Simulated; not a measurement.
# Ba2Ge2Hf2, a composed functional: a self-consistent calculation at fixed positions

Program: an electronic-structure code (development build), plane waves with its own PAW datasets. The cell is a known structure type with other elements put in, at an estimated volume, with no exact symmetry. It was generated, and needn't be a real material.

## Input

Lengths are in Å, energies in eV and positions fractional. Keys for the starting density, mixing and convergence are left out.

```yaml
crystal:
  lattice:
    - [4.80105372, 0.05717104, 0.01979827]
    - [-2.3510148, 3.90277971, -0.14484383]
    - [0.03959654, -0.31164114, 8.62026139]
  atoms:
    - { symbol: Ba, position: [0.986046, 0.998734, 0.998894] }
    - { symbol: Ba, position: [0.998372, 0.998, 0.494408] }
    - { symbol: Ge, position: [0.358598, 0.678669, 0.757558] }
    - { symbol: Ge, position: [0.64057, 0.320983, 0.249391] }
    - { symbol: Hf, position: [0.336881, 0.655836, 0.255597] }
    - { symbol: Hf, position: [0.644391, 0.327158, 0.752201] }
kpoints:
  mp_grid: { grid: [4, 5, 2], shift: [0.0, 0.5, 0.0] }
magnetization:
  spin_polarized: false
scf:
  occupations: { method: gaussian, width: 0.0136 }
  lower_state_search: "off"
hamiltonian:
  pseudopotentials: { kind: paw }
  xc: { exchange: rpbe, correlation: pbe }
basis:
  ecutwfc: 420
```

## Result

- Free energy: -51985.8460 eV per cell, -8664.3077 eV per atom (its zero depends on the PAW datasets)
- Energy extrapolated to zero smearing: -51985.8455 eV per cell
- Valence electrons: 100
- k-points at the start of the run: 22
- Spin: not polarised

Electrons near each atom are the smooth valence density's integral over a sphere (radii in Å: Ba 1.40, Ge 1.40, Hf 1.40). The spheres may overlap, only waves up to 11 Å⁻¹ are summed, and the values aren't ionic charges.

| Atom | Electrons |
|---|---|
| Ba 1 | 7.48 |
| Ba 2 | 7.47 |
| Ge 3 | 13.17 |
| Ge 4 | 13.16 |
| Hf 5 | 24.00 |
| Hf 6 | 24.00 |

Long-wave Fourier components of the smooth valence density, as its integral over the cell times exp(-iG·r), in electrons:

| h k l | d, Å | Re | Im |
|---|---|---|---|
| 0 0 1 | 8.604 | 0.17 | -0.25 |
| 0 0 2 | 4.302 | -53.4 | 3.53 |
| 1 0 0 | 4.141 | -26.9 | -0.88 |
| 1 -1 0 | 4.050 | -15.8 | 0.31 |
| 0 1 0 | 3.923 | -19.9 | -1.00 |
| 1 0 -1 | 3.773 | 15.2 | 2.83 |
| 1 -1 1 | 3.729 | 15.9 | -0.02 |
| 1 0 1 | 3.690 | -15.4 | -1.19 |
| 0 1 -1 | 3.668 | -13.8 | -2.05 |
| 1 -1 -1 | 3.602 | -15.7 | -0.10 |
| 0 1 1 | 3.478 | 13.4 | 1.22 |
| 1 0 -2 | 3.027 | 37.6 | 2.67 |
| 1 -1 2 | 3.017 | 28.0 | -0.36 |
| 0 1 -2 | 3.006 | 34.4 | 2.09 |

This state isn't known to be the ground state.
